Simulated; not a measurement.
# BeSe, PBE: a self-consistent calculation at fixed positions

Program: an electronic-structure code (development build), plane waves with its own PAW datasets. The cell matches entry 9008837 of the Crystallography Open Database, at 0.983 times its volume per atom.

## Input

Lengths are in Å, energies in eV and positions fractional. Keys for the starting density, mixing and convergence are left out.

```yaml
crystal:
  lattice:
    - [0.0, 2.520124, 2.520124]
    - [2.520124, 0.0, 2.520124]
    - [2.520124, 2.520124, 0.0]
  atoms:
    - { symbol: Be, position: [0.0, 0.0, 0.0] }
    - { symbol: Se, position: [0.25, 0.25, 0.25] }
kpoints:
  mp_grid: { grid: [6, 6, 6], shift: [0.0, 0.0, 0.0] }
magnetization:
  spin_polarized: false
scf:
  occupations: { method: fermi_dirac, width: 0.0302 }
  lower_state_search: "off"
hamiltonian:
  pseudopotentials: { kind: paw }
  xc: pbe
basis:
  ecutwfc: 420
```

## Result

- Free energy: -5563.3769 eV per cell, -2781.6884 eV per atom (its zero depends on the PAW datasets)
- Energy extrapolated to zero smearing: -5563.3769 eV per cell
- Valence electrons: 18
- k-points at the start of the run: 16
- Spin: not polarised

Electrons near each atom are the smooth valence density's integral over a sphere (radii in Å: Be 1.31, Se 1.40). The spheres may overlap, only waves up to 11 Å⁻¹ are summed, and the values aren't ionic charges.

| Atom | Electrons |
|---|---|
| Be 1 | 2.34 |
| Se 2 | 15.36 |

Long-wave Fourier components of the smooth valence density, as its integral over the cell times exp(-iG·r), in electrons:

| h k l | d, Å | Re | Im |
|---|---|---|---|
| 0 0 1 | 2.910 | 0.54 | -10.7 |
| 0 1 0 | 2.910 | 0.54 | -10.7 |
| 1 0 0 | 2.910 | 0.54 | -10.7 |
| 1 1 1 | 2.910 | 0.54 | 10.7 |
| 0 1 1 | 2.520 | -9.30 | 0.00 |
| 1 0 1 | 2.520 | -9.30 | 0.00 |
| 1 1 0 | 2.520 | -9.30 | 0.00 |
| 0 1 -1 | 1.782 | 6.86 | 0.00 |
| 1 0 -1 | 1.782 | 6.86 | 0.00 |
| 1 1 2 | 1.782 | 6.86 | 0.00 |
| 1 2 1 | 1.782 | 6.86 | 0.00 |
| 1 -1 0 | 1.782 | 6.86 | 0.00 |
| 2 1 1 | 1.782 | 6.86 | 0.00 |
| 0 1 2 | 1.520 | -0.11 | 5.65 |

This state isn't known to be the ground state.
